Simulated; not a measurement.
# Sr2H2I2, a composed functional: a self-consistent calculation at fixed positions

Program: an electronic-structure code (development build), plane waves with its own PAW datasets. The cell is disordered. It was generated, and needn't be a real material.

## Input

Lengths are in Å, energies in eV and positions fractional. Keys for the starting density, mixing and convergence are left out.

```yaml
crystal:
  lattice:
    - [7.154533, -0.199475, -0.529395]
    - [0.454422, 4.463215, 0.61968]
    - [-0.25954, -0.485038, 5.441468]
  atoms:
    - { symbol: Sr, position: [0.309761, 0.03442, 0.02243] }
    - { symbol: Sr, position: [0.740436, 0.669186, 0.758993] }
    - { symbol: H, position: [0.509401, 0.21435, 0.463191] }
    - { symbol: H, position: [0.169387, 0.028627, 0.515214] }
    - { symbol: I, position: [0.103678, 0.537896, 0.39735] }
    - { symbol: I, position: [0.775704, 0.140424, 0.247794] }
kpoints:
  mp_grid: { grid: [3, 4, 4], shift: [0.0, 0.0, 0.0] }
magnetization:
  spin_polarized: false
scf:
  occupations: { method: fermi_dirac, width: 0.0657 }
  lower_state_search: "off"
hamiltonian:
  pseudopotentials: { kind: paw }
  xc: { exchange: r2scan, correlation: pbesol }
basis:
  ecutwfc: 500
```

## Result

- Free energy: -22232.4321 eV per cell, -3705.4053 eV per atom (its zero depends on the PAW datasets)
- Energy extrapolated to zero smearing: -22232.4112 eV per cell
- Valence electrons: 56
- k-points at the start of the run: 26
- Spin: not polarised

Electrons near each atom are the smooth valence density's integral over a sphere (radii in Å: Sr 1.40, H 0.66, I 1.40). The spheres may overlap, only waves up to 11 Å⁻¹ are summed, and the values aren't ionic charges.

| Atom | Electrons |
|---|---|
| Sr 1 | 7.93 |
| Sr 2 | 7.92 |
| H 3 | 0.58 |
| H 4 | 0.58 |
| I 5 | 15.13 |
| I 6 | 15.15 |

Long-wave Fourier components of the smooth valence density, as its integral over the cell times exp(-iG·r), in electrons:

| h k l | d, Å | Re | Im |
|---|---|---|---|
| 1 0 0 | 7.110 | 10.6 | 5.47 |
| 0 0 1 | 5.423 | -5.54 | -16.7 |
| 1 0 -1 | 4.589 | -11.3 | 10.2 |
| 0 1 0 | 4.514 | -0.03 | -3.92 |
| 1 0 1 | 4.080 | -8.59 | -6.04 |
| 1 1 0 | 3.934 | -5.33 | 7.82 |
| 1 -1 0 | 3.698 | -14.2 | 4.02 |
| 0 1 1 | 3.561 | 0.91 | -6.15 |
| 2 0 0 | 3.555 | -16.9 | -5.22 |
| 0 1 -1 | 3.384 | 24.5 | 1.57 |
| 1 1 -1 | 3.218 | -10.3 | -1.96 |
| 1 -1 -1 | 3.218 | -5.12 | -24.5 |
| 2 0 -1 | 3.154 | -4.90 | 8.25 |
| 1 1 1 | 3.152 | 15.0 | -19.4 |

This state isn't known to be the ground state.
